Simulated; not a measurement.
# K2F6RhNa, PBEsol: a self-consistent calculation at fixed positions

Program: an electronic-structure code (development build), plane waves with its own PAW datasets. The cell is a slab in vacuum. It was generated, and needn't be a real material.

## Input

Lengths are in Å, energies in eV and positions fractional. Keys for the starting density, mixing and convergence are left out.

```yaml
crystal:
  lattice:
    - [5.89706, 0.0, 0.0]
    - [-2.915876, -5.080055, 0.0]
    - [0.0, 0.0, 20.71673519]
  atoms:
    - { symbol: K, position: [0.700378, 0.316556, 0.41714511] }
    - { symbol: K, position: [0.997595, 0.933058, 0.5318966] }
    - { symbol: F, position: [0.993386, 0.426166, 0.53024008] }
    - { symbol: F, position: [0.227066, 0.812451, 0.41955715] }
    - { symbol: F, position: [0.734016, 0.815244, 0.41029631] }
    - { symbol: F, position: [0.546471, 0.447862, 0.52639182] }
    - { symbol: F, position: [0.202664, 0.302774, 0.41654823] }
    - { symbol: F, position: [0.568454, 0.966868, 0.53067352] }
    - { symbol: Rh, position: [0.710507, 0.268751, 0.58970369] }
    - { symbol: Na, position: [0.357909, 0.623578, 0.46574523] }
kpoints:
  mp_grid: { grid: [4, 4, 1], shift: [0.0, 0.5, 0.0] }
magnetization:
  spin_polarized: false
scf:
  occupations: { method: gaussian, width: 0.1145 }
  lower_state_search: "off"
hamiltonian:
  pseudopotentials: { kind: paw }
  xc: pbesol
efield:
  axis: 3
  dipole_correction: true
basis:
  ecutwfc: 420
```

## Result

- Free energy: -15646.3428 eV per cell, -1564.6343 eV per atom (its zero depends on the PAW datasets)
- Energy extrapolated to zero smearing: -15646.2767 eV per cell
- Valence electrons: 86
- k-points at the start of the run: 8
- Spin: not polarised

Electrons near each atom are the smooth valence density's integral over a sphere (radii in Å: K 1.40, F 0.96, Rh 1.40, Na 1.40). The spheres may overlap, only waves up to 11 Å⁻¹ are summed, and the values aren't ionic charges.

| Atom | Electrons |
|---|---|
| K 1 | 7.80 |
| K 2 | 7.81 |
| F 3 | 6.67 |
| F 4 | 6.57 |
| F 5 | 6.51 |
| F 6 | 6.61 |
| F 7 | 6.55 |
| F 8 | 6.65 |
| Rh 9 | 16.15 |
| Na 10 | 9.11 |

Long-wave Fourier components of the smooth valence density, as its integral over the cell times exp(-iG·r), in electrons:

| h k l | d, Å | Re | Im |
|---|---|---|---|
| 0 0 1 | 20.717 | -77.9 | -2.58 |
| 0 0 2 | 10.358 | 56.3 | 3.92 |
| 0 0 3 | 6.906 | -28.2 | -3.04 |
| 0 0 4 | 5.179 | 1.92 | -0.38 |
| 1 0 0 | 5.114 | -7.01 | 12.9 |
| 1 -1 0 | 5.086 | -13.1 | 1.91 |
| 0 1 0 | 5.080 | -6.35 | -9.79 |
| 1 0 1 | 4.965 | -2.62 | -10.9 |
| 1 0 -1 | 4.965 | 15.4 | -10.1 |
| 1 -1 1 | 4.939 | 15.0 | -9.72 |
| 1 -1 -1 | 4.939 | 7.25 | 4.71 |
| 0 1 1 | 4.934 | 14.7 | 8.12 |
| 0 1 -1 | 4.934 | -2.52 | 7.23 |
| 1 0 2 | 4.586 | 10.8 | 4.66 |

This state isn't known to be the ground state.
